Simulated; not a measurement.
# SrSn2Ag2, PBE: a self-consistent calculation at fixed positions

Program: an electronic-structure code (development build), plane waves with its own PAW datasets. The cell is strained, with displaced atoms. It was generated, and needn't be a real material.

## Input

Lengths are in Å, energies in eV and positions fractional. Keys for the starting density, mixing and convergence are left out.

```yaml
crystal:
  lattice:
    - [0.025449, 4.649249, 0.052009]
    - [4.567829, 0.025449, -0.030879]
    - [2.335419, 2.272032, -5.820564]
  atoms:
    - { symbol: Sr, position: [0.95714, 0.988513, 0.995181] }
    - { symbol: Sn, position: [0.376496, 0.362321, 0.217294] }
    - { symbol: Sn, position: [0.597634, 0.586301, 0.781288] }
    - { symbol: Ag, position: [0.764973, 0.23172, 0.485711] }
    - { symbol: Ag, position: [0.249772, 0.785473, 0.473701] }
kpoints:
  mp_grid: { grid: [4, 4, 3], shift: [0.5, 0.0, 0.5] }
magnetization:
  spin_polarized: false
scf:
  occupations: { method: fermi_dirac }
  lower_state_search: "off"
hamiltonian:
  pseudopotentials: { kind: paw }
  xc: pbe
basis:
  ecutwfc: 420
```

## Result

- Free energy: -30774.9109 eV per cell, -6154.9822 eV per atom (its zero depends on the PAW datasets)
- Energy extrapolated to zero smearing: -30774.8826 eV per cell
- Valence electrons: 76
- k-points at the start of the run: 24
- Spin: not polarised

Electrons near each atom are the smooth valence density's integral over a sphere (radii in Å: Sr 1.40, Sn 1.40, Ag 1.40). The spheres may overlap, only waves up to 11 Å⁻¹ are summed, and the values aren't ionic charges.

| Atom | Electrons |
|---|---|
| Sr 1 | 8.03 |
| Sn 2 | 12.50 |
| Sn 3 | 12.40 |
| Ag 4 | 18.07 |
| Ag 5 | 18.11 |

Long-wave Fourier components of the smooth valence density, as its integral over the cell times exp(-iG·r), in electrons:

| h k l | d, Å | Re | Im |
|---|---|---|---|
| 0 0 1 | 5.830 | -21.0 | -4.04 |
| 1 0 0 | 4.351 | -8.39 | 0.38 |
| 1 0 1 | 4.285 | -12.7 | 0.30 |
| 0 1 1 | 4.272 | -13.8 | -2.35 |
| 0 1 0 | 4.233 | -4.12 | -2.36 |
| 1 1 1 | 3.276 | -5.04 | 5.41 |
| 1 -1 0 | 3.240 | -3.80 | -0.62 |
| 1 0 -1 | 3.015 | 12.0 | 1.74 |
| 0 1 2 | 2.980 | 13.9 | 2.30 |
| 1 0 2 | 2.949 | 14.5 | 2.76 |
| 0 1 -1 | 2.940 | 7.02 | 2.32 |
| 0 0 2 | 2.915 | 13.6 | 6.36 |
| 1 1 0 | 2.864 | 30.7 | -0.34 |
| 1 -1 -1 | 2.863 | 31.3 | -2.42 |

This state isn't known to be the ground state.
